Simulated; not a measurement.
# Te8Ir4HoCu5, PBE: a self-consistent calculation at fixed positions

Program: an electronic-structure code (development build), plane waves with its own PAW datasets. The cell is a stack of two films. It was generated, and needn't be a real material.

## Input

Lengths are in Å, energies in eV and positions fractional. Keys for the starting density, mixing and convergence are left out.

```yaml
crystal:
  lattice:
    - [4.071635, -0.004821, 0.003434]
    - [-0.006255, 5.281719, -0.005515]
    - [0.015942, -0.019732, 18.897771]
  atoms:
    - { symbol: Te, position: [0.165658, 0.127332, 0.426851] }
    - { symbol: Te, position: [0.665045, 0.614046, 0.334121] }
    - { symbol: Te, position: [0.163962, 0.214061, 0.04672] }
    - { symbol: Te, position: [0.666846, 0.703898, 0.719749] }
    - { symbol: Ir, position: [0.181086, 0.880152, 0.296525] }
    - { symbol: Ir, position: [0.662911, 0.401184, 0.466213] }
    - { symbol: Ir, position: [0.177317, 0.420293, 0.681027] }
    - { symbol: Ir, position: [0.677857, 0.938416, 0.086282] }
    - { symbol: Te, position: [0.182611, 0.679053, 0.150467] }
    - { symbol: Te, position: [0.657758, 0.167647, 0.610563] }
    - { symbol: Te, position: [0.173982, 0.647962, 0.534753] }
    - { symbol: Te, position: [0.683241, 0.143779, 0.232567] }
    - { symbol: Ho, position: [0.828672, 0.228954, 0.816686] }
    - { symbol: Cu, position: [0.827553, 0.213427, 0.963879] }
    - { symbol: Cu, position: [0.832697, 0.721965, 0.886921] }
    - { symbol: Cu, position: [0.339382, 0.731924, 0.814008] }
    - { symbol: Cu, position: [0.321047, 0.451136, 0.925145] }
    - { symbol: Cu, position: [0.331445, 0.963404, 0.925247] }
kpoints:
  mp_grid: { grid: [5, 4, 1], shift: [0.5, 0.5, 0.5] }
magnetization:
  spin_polarized: false
scf:
  occupations: { method: fermi_dirac }
  lower_state_search: "off"
hamiltonian:
  pseudopotentials: { kind: paw }
  xc: pbe
basis:
  ecutwfc: 420
```

## Result

- Free energy: -148023.4631 eV per cell, -8223.5257 eV per atom (its zero depends on the PAW datasets)
- Energy extrapolated to zero smearing: -148023.0168 eV per cell
- Valence electrons: 312
- k-points at the start of the run: 10
- Spin: not polarised

Electrons near each atom are the smooth valence density's integral over a sphere (radii in Å: Te 1.40, Ir 1.40, Ho 1.40, Cu 1.40). The spheres may overlap, only waves up to 11 Å⁻¹ are summed, and the values aren't ionic charges.

| Atom | Electrons |
|---|---|
| Te 1 | 14.12 |
| Te 2 | 14.17 |
| Te 3 | 14.53 |
| Te 4 | 14.36 |
| Ir 5 | 16.00 |
| Ir 6 | 15.97 |
| Ir 7 | 15.93 |
| Ir 8 | 15.93 |
| Te 9 | 14.03 |
| Te 10 | 14.01 |
| Te 11 | 14.01 |
| Te 12 | 14.02 |
| Ho 13 | 18.94 |
| Cu 14 | 19.13 |
| Cu 15 | 18.59 |
| Cu 16 | 18.89 |
| Cu 17 | 18.63 |
| Cu 18 | 18.63 |

Long-wave Fourier components of the smooth valence density, as its integral over the cell times exp(-iG·r), in electrons:

| h k l | d, Å | Re | Im |
|---|---|---|---|
| 0 0 1 | 18.898 | 41.7 | 32.3 |
| 0 0 2 | 9.449 | 10.6 | 45.6 |
| 0 0 3 | 6.299 | -5.50 | 24.2 |
| 0 1 0 | 5.282 | 0.65 | -1.82 |
| 0 1 -1 | 5.090 | 25.5 | 28.2 |
| 0 1 1 | 5.084 | 28.4 | -25.4 |
| 0 0 4 | 4.724 | -12.3 | 13.7 |
| 0 1 -2 | 4.614 | 12.6 | -36.0 |
| 0 1 2 | 4.606 | -7.77 | -41.6 |
| 1 0 0 | 4.072 | -2.38 | -1.07 |
| 0 1 -3 | 4.051 | 9.29 | -31.5 |
| 0 1 3 | 4.043 | 7.76 | -20.3 |
| 1 0 1 | 3.982 | 1.43 | -6.85 |
| 1 0 -1 | 3.979 | 6.89 | 0.32 |

This state isn't known to be the ground state.
